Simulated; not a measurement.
# B2Co2Sm, a composed functional +U: a self-consistent calculation at fixed positions

Program: an electronic-structure code (development build), plane waves with its own PAW datasets. The cell matches entry 1511005 of the Crystallography Open Database, at 1.009 times its volume per atom.

## Input

Lengths are in Å, energies in eV and positions fractional. Keys for the starting density, mixing and convergence are left out.

```yaml
crystal:
  lattice:
    - [-1.8332158, 1.8332158, 4.98353821]
    - [1.8332158, -1.8332158, 4.98353821]
    - [1.8332158, 1.8332158, -4.98353821]
  atoms:
    - { symbol: B, position: [0.375, 0.375, 0.0] }
    - { symbol: B, position: [0.625, 0.625, 0.0] }
    - { symbol: Co, position: [0.75, 0.25, 0.5] }
    - { symbol: Co, position: [0.25, 0.75, 0.5] }
    - { symbol: Sm, position: [0.0, 0.0, 0.0] }
kpoints:
  mp_grid: { grid: [5, 5, 7], shift: [0.0, 0.0, 0.5] }
magnetization:
  spin_polarized: false
scf:
  occupations: { method: cold, width: 0.1195 }
hamiltonian:
  pseudopotentials: { kind: paw }
  xc: { exchange: r2scan, correlation: pbe }
  hubbard:
    projectors: all-electron-ortho-atomic
    sites:
      - { species: Co, l: d, u_eff: 3.35 }
      - { species: Sm, l: f, u_eff: 4.69 }
basis:
  ecutwfc: 500
```

## Result

- Free energy: -18820.9676 eV per cell, -3764.1935 eV per atom (its zero depends on the PAW datasets)
- Energy extrapolated to zero smearing: -18820.9712 eV per cell
- Valence electrons: 56
- k-points at the start of the run: 54
- Spin: not polarised

Electrons near each atom are the smooth valence density's integral over a sphere (radii in Å: B 1.15, Co 1.39, Sm 1.40). The spheres may overlap, only waves up to 11 Å⁻¹ are summed, and the values aren't ionic charges.

| Atom | Electrons |
|---|---|
| B 1 | 2.60 |
| B 2 | 2.60 |
| Co 3 | 16.97 |
| Co 4 | 16.97 |
| Sm 5 | 13.84 |

Eigenvalues of the Hubbard occupation matrices (for one spin):

- Co 3 3d: 0.67 0.76 0.76 0.86 0.88
- Co 4 3d: 0.67 0.76 0.76 0.86 0.88
- Sm 5 4f: 0.00 0.00 0.01 0.01 0.91 0.94 0.97

Long-wave Fourier components of the smooth valence density, as its integral over the cell times exp(-iG·r), in electrons:

| h k l | d, Å | Re | Im |
|---|---|---|---|
| 1 1 -1 | 4.984 | -17.9 | 0.00 |
| 0 1 0 | 3.441 | 7.55 | 0.00 |
| 0 1 -1 | 3.441 | 7.54 | 0.00 |
| 1 0 0 | 3.441 | 7.55 | 0.00 |
| 1 0 -1 | 3.441 | 7.54 | 0.00 |
| 0 0 1 | 2.593 | -13.8 | 0.00 |
| 1 -1 0 | 2.593 | -13.7 | 0.00 |
| 2 2 -2 | 2.492 | 27.8 | 0.00 |
| 1 2 -2 | 2.462 | 8.31 | 0.00 |
| 1 2 -1 | 2.462 | 8.30 | 0.00 |
| 2 1 -1 | 2.462 | 8.30 | 0.00 |
| 2 1 -2 | 2.462 | 8.31 | 0.00 |
| 0 2 -1 | 2.300 | 27.9 | 0.00 |
| 1 1 0 | 2.300 | 27.9 | 0.00 |

A later search on this cell and these settings reached a state 1.8 meV per atom lower, so the state above isn't the ground state.
